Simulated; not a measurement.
# Ag4Hg2S4, r2SCAN: a self-consistent calculation at fixed positions

Program: an electronic-structure code (development build), plane waves with its own PAW datasets. The cell is a slab in vacuum. It was generated, and needn't be a real material.

## Input

Lengths are in Å, energies in eV and positions fractional. Keys for the starting density, mixing and convergence are left out.

```yaml
crystal:
  lattice:
    - [10.129855, 0.0, 0.0]
    - [-1.06596, 4.177262, 0.0]
    - [0.0, 0.0, 21.18979832]
  atoms:
    - { symbol: Ag, position: [0.976021, 0.797649, 0.47525044] }
    - { symbol: Ag, position: [0.551125, 0.468252, 0.43941782] }
    - { symbol: Ag, position: [0.467241, 0.689401, 0.59886357] }
    - { symbol: Ag, position: [0.307678, 0.68094, 0.41328366] }
    - { symbol: Hg, position: [0.711288, 0.225265, 0.5347821] }
    - { symbol: Hg, position: [0.235499, 0.297968, 0.53741438] }
    - { symbol: S, position: [0.029478, 0.468781, 0.56609787] }
    - { symbol: S, position: [0.79144, 0.954305, 0.44775952] }
    - { symbol: S, position: [0.417409, 0.033249, 0.49945798] }
    - { symbol: S, position: [0.121414, 0.261955, 0.40113643] }
kpoints:
  mp_grid: { grid: [2, 4, 1], shift: [0.0, 0.5, 0.0] }
magnetization:
  spin_polarized: false
scf:
  occupations: { method: fermi_dirac }
  lower_state_search: "off"
hamiltonian:
  pseudopotentials: { kind: paw }
  xc: r2scan
efield:
  axis: 3
  dipole_correction: true
  amplitude: 0.08
basis:
  ecutwfc: 500
```

## Result

- Free energy: -61689.9278 eV per cell, -6168.9928 eV per atom (its zero depends on the PAW datasets)
- Energy extrapolated to zero smearing: -61689.8113 eV per cell
- Valence electrons: 140
- k-points at the start of the run: 4
- Spin: not polarised

Electrons near each atom are the smooth valence density's integral over a sphere (radii in Å: Ag 1.40, Hg 1.40, S 1.32). The spheres may overlap, only waves up to 11 Å⁻¹ are summed, and the values aren't ionic charges.

| Atom | Electrons |
|---|---|
| Ag 1 | 18.10 |
| Ag 2 | 17.96 |
| Ag 3 | 17.82 |
| Ag 4 | 18.10 |
| Hg 5 | 18.51 |
| Hg 6 | 18.56 |
| S 7 | 5.15 |
| S 8 | 5.33 |
| S 9 | 5.34 |
| S 10 | 5.17 |

Long-wave Fourier components of the smooth valence density, as its integral over the cell times exp(-iG·r), in electrons:

| h k l | d, Å | Re | Im |
|---|---|---|---|
| 0 0 1 | 21.190 | -128 | -2.86 |
| 0 0 2 | 10.595 | 95.1 | 5.03 |
| 1 0 0 | 9.815 | -19.9 | -15.0 |
| 1 0 1 | 8.906 | 12.1 | 7.05 |
| 1 0 -1 | 8.906 | 19.6 | 16.0 |
| 1 0 2 | 7.200 | 0.09 | 3.42 |
| 1 0 -2 | 7.200 | -10.7 | -8.97 |
| 0 0 3 | 7.063 | -53.1 | -6.00 |
| 1 0 3 | 5.733 | -11.9 | -11.6 |
| 1 0 -3 | 5.733 | -3.96 | -3.40 |
| 0 0 4 | 5.297 | 14.3 | 5.46 |
| 2 0 0 | 4.908 | 2.86 | 1.39 |
| 2 0 1 | 4.781 | -1.26 | 3.09 |
| 2 0 -1 | 4.781 | -1.49 | -3.96 |

This state isn't known to be the ground state.
